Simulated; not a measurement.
# K2F6RhNa, a composed functional: a self-consistent calculation at fixed positions

Program: an electronic-structure code (development build), plane waves with its own PAW datasets. The cell is strained, with displaced atoms. It was generated, and needn't be a real material.

## Input

Lengths are in Å, energies in eV and positions fractional. Keys for the starting density, mixing and convergence are left out.

```yaml
crystal:
  lattice:
    - [0.038696, 4.282368, 4.323503]
    - [4.289285, 0.015541, 4.346658]
    - [4.265917, 4.282155, 0.038908]
  atoms:
    - { symbol: K, position: [0.242652, 0.228332, 0.29834] }
    - { symbol: K, position: [0.706458, 0.78196, 0.789052] }
    - { symbol: F, position: [0.759716, 0.231862, 0.1967] }
    - { symbol: F, position: [0.248773, 0.739169, 0.2581] }
    - { symbol: F, position: [0.239442, 0.7729, 0.743251] }
    - { symbol: F, position: [0.763666, 0.239238, 0.758693] }
    - { symbol: F, position: [0.23969, 0.213285, 0.724939] }
    - { symbol: F, position: [0.772776, 0.768194, 0.248687] }
    - { symbol: Rh, position: [0.997752, 0.967977, 0.000522] }
    - { symbol: Na, position: [0.490218, 0.489361, 0.508335] }
kpoints:
  mp_grid: { grid: [4, 4, 4], shift: [0.5, 0.5, 0.0] }
magnetization:
  spin_polarized: false
scf:
  occupations: { method: fermi_dirac }
  lower_state_search: "off"
hamiltonian:
  pseudopotentials: { kind: paw }
  xc:
    exchange: { pbe: { weight: 1.0, kappa: 1.078, mu: 0.1445 } }
    correlation: lyp
basis:
  ecutwfc: 420
```

## Result

- Free energy: -15688.3705 eV per cell, -1568.8370 eV per atom (its zero depends on the PAW datasets)
- Energy extrapolated to zero smearing: -15688.3695 eV per cell
- Valence electrons: 86
- k-points at the start of the run: 32
- Spin: not polarised

Electrons near each atom are the smooth valence density's integral over a sphere (radii in Å: K 1.40, F 0.96, Rh 1.40, Na 1.40). The spheres may overlap, only waves up to 11 Å⁻¹ are summed, and the values aren't ionic charges.

| Atom | Electrons |
|---|---|
| K 1 | 7.82 |
| K 2 | 7.80 |
| F 3 | 6.69 |
| F 4 | 6.66 |
| F 5 | 6.72 |
| F 6 | 6.67 |
| F 7 | 6.68 |
| F 8 | 6.75 |
| Rh 9 | 16.64 |
| Na 10 | 8.48 |

Long-wave Fourier components of the smooth valence density, as its integral over the cell times exp(-iG·r), in electrons:

| h k l | d, Å | Re | Im |
|---|---|---|---|
| 1 1 1 | 4.981 | 13.3 | 3.22 |
| 0 1 0 | 4.957 | 12.0 | 2.23 |
| 1 0 0 | 4.921 | 7.30 | -0.69 |
| 0 0 1 | 4.921 | 6.58 | 0.76 |
| 1 1 0 | 4.315 | 20.4 | 2.08 |
| 1 0 1 | 4.274 | 20.0 | 5.78 |
| 0 1 1 | 4.258 | 20.8 | 6.35 |
| 1 2 1 | 3.053 | 17.5 | 0.69 |
| 2 1 1 | 3.042 | 16.9 | 5.46 |
| 0 1 -1 | 3.031 | 15.6 | 2.07 |
| 1 1 2 | 3.022 | 15.5 | -2.81 |
| 1 -1 0 | 3.011 | 15.7 | -0.24 |
| 1 0 -1 | 3.009 | 15.8 | 8.70 |
| 2 2 1 | 2.611 | 0.75 | 2.30 |

This state isn't known to be the ground state.
